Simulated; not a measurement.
# La3Pd2O10, LDA: a self-consistent calculation at fixed positions

Program: an electronic-structure code (development build), plane waves with its own PAW datasets. The cell is a known structure type with other elements put in, then strained and with its atoms displaced. It was generated, and needn't be a real material.

## Input

Lengths are in Å, energies in eV and positions fractional. Keys for the starting density, mixing and convergence are left out.

```yaml
crystal:
  lattice:
    - [3.903429, 3.961119, 0.097437]
    - [4.076466, -4.133026, -0.001659]
    - [2.97785, -0.143861, -6.305467]
  atoms:
    - { symbol: La, position: [0.499778, 0.48016, 0.998905] }
    - { symbol: La, position: [0.281878, 0.801369, 0.478755] }
    - { symbol: La, position: [0.786639, 0.238166, 0.501224] }
    - { symbol: Pd, position: [0.164536, 0.120879, 0.807473] }
    - { symbol: Pd, position: [0.864714, 0.902911, 0.137248] }
    - { symbol: O, position: [0.850016, 0.862908, 0.909503] }
    - { symbol: O, position: [0.146756, 0.191706, 0.112582] }
    - { symbol: O, position: [0.342012, 0.899743, 0.799812] }
    - { symbol: O, position: [0.077641, 0.607038, 0.240567] }
    - { symbol: O, position: [0.610443, 0.154067, 0.218812] }
    - { symbol: O, position: [0.918047, 0.401453, 0.752467] }
    - { symbol: O, position: [0.427113, 0.433838, 0.705811] }
    - { symbol: O, position: [0.597708, 0.594196, 0.29831] }
    - { symbol: O, position: [0.185748, 0.169302, 0.50942] }
    - { symbol: O, position: [0.850171, 0.845189, 0.477003] }
kpoints:
  mp_grid: { grid: [4, 4, 3], shift: [0.5, 0.5, 0.0] }
magnetization:
  spin_polarized: false
scf:
  occupations: { method: fermi_dirac }
  lower_state_search: "off"
hamiltonian:
  pseudopotentials: { kind: paw }
  xc: lda
basis:
  ecutwfc: 420
```

## Result

- Free energy: -37466.5985 eV per cell, -2497.7732 eV per atom (its zero depends on the PAW datasets)
- Energy extrapolated to zero smearing: -37466.3626 eV per cell
- Valence electrons: 129
- k-points at the start of the run: 24
- Spin: not polarised

Electrons near each atom are the smooth valence density's integral over a sphere (radii in Å: La 1.40, Pd 1.40, O 0.95). The spheres may overlap, only waves up to 11 Å⁻¹ are summed, and the values aren't ionic charges.

| Atom | Electrons |
|---|---|
| La 1 | 8.28 |
| La 2 | 8.25 |
| La 3 | 8.26 |
| Pd 4 | 18.45 |
| Pd 5 | 18.01 |
| O 6 | 5.71 |
| O 7 | 5.46 |
| O 8 | 5.83 |
| O 9 | 5.43 |
| O 10 | 5.57 |
| O 11 | 5.48 |
| O 12 | 5.56 |
| O 13 | 5.52 |
| O 14 | 5.64 |
| O 15 | 5.50 |

Long-wave Fourier components of the smooth valence density, as its integral over the cell times exp(-iG·r), in electrons:

| h k l | d, Å | Re | Im |
|---|---|---|---|
| 0 0 1 | 6.339 | 5.41 | 0.51 |
| 0 1 0 | 5.478 | 19.4 | -4.64 |
| 1 0 0 | 5.325 | 15.5 | -2.42 |
| 0 1 1 | 5.053 | 21.5 | 2.46 |
| 1 0 1 | 4.819 | 25.6 | 2.45 |
| 1 -1 0 | 4.043 | 31.2 | -2.50 |
| 1 1 1 | 3.930 | 23.6 | 6.46 |
| 1 1 0 | 3.627 | 7.00 | -2.07 |
| 1 0 -1 | 3.599 | -16.7 | 2.33 |
| 0 1 -1 | 3.598 | -8.54 | 0.01 |
| 1 -1 -1 | 3.449 | 14.6 | -1.72 |
| 1 -1 1 | 3.370 | 23.3 | 2.46 |
| 0 1 2 | 3.249 | 1.13 | 4.75 |
| 0 0 2 | 3.170 | -10.6 | -1.64 |

This state isn't known to be the ground state.
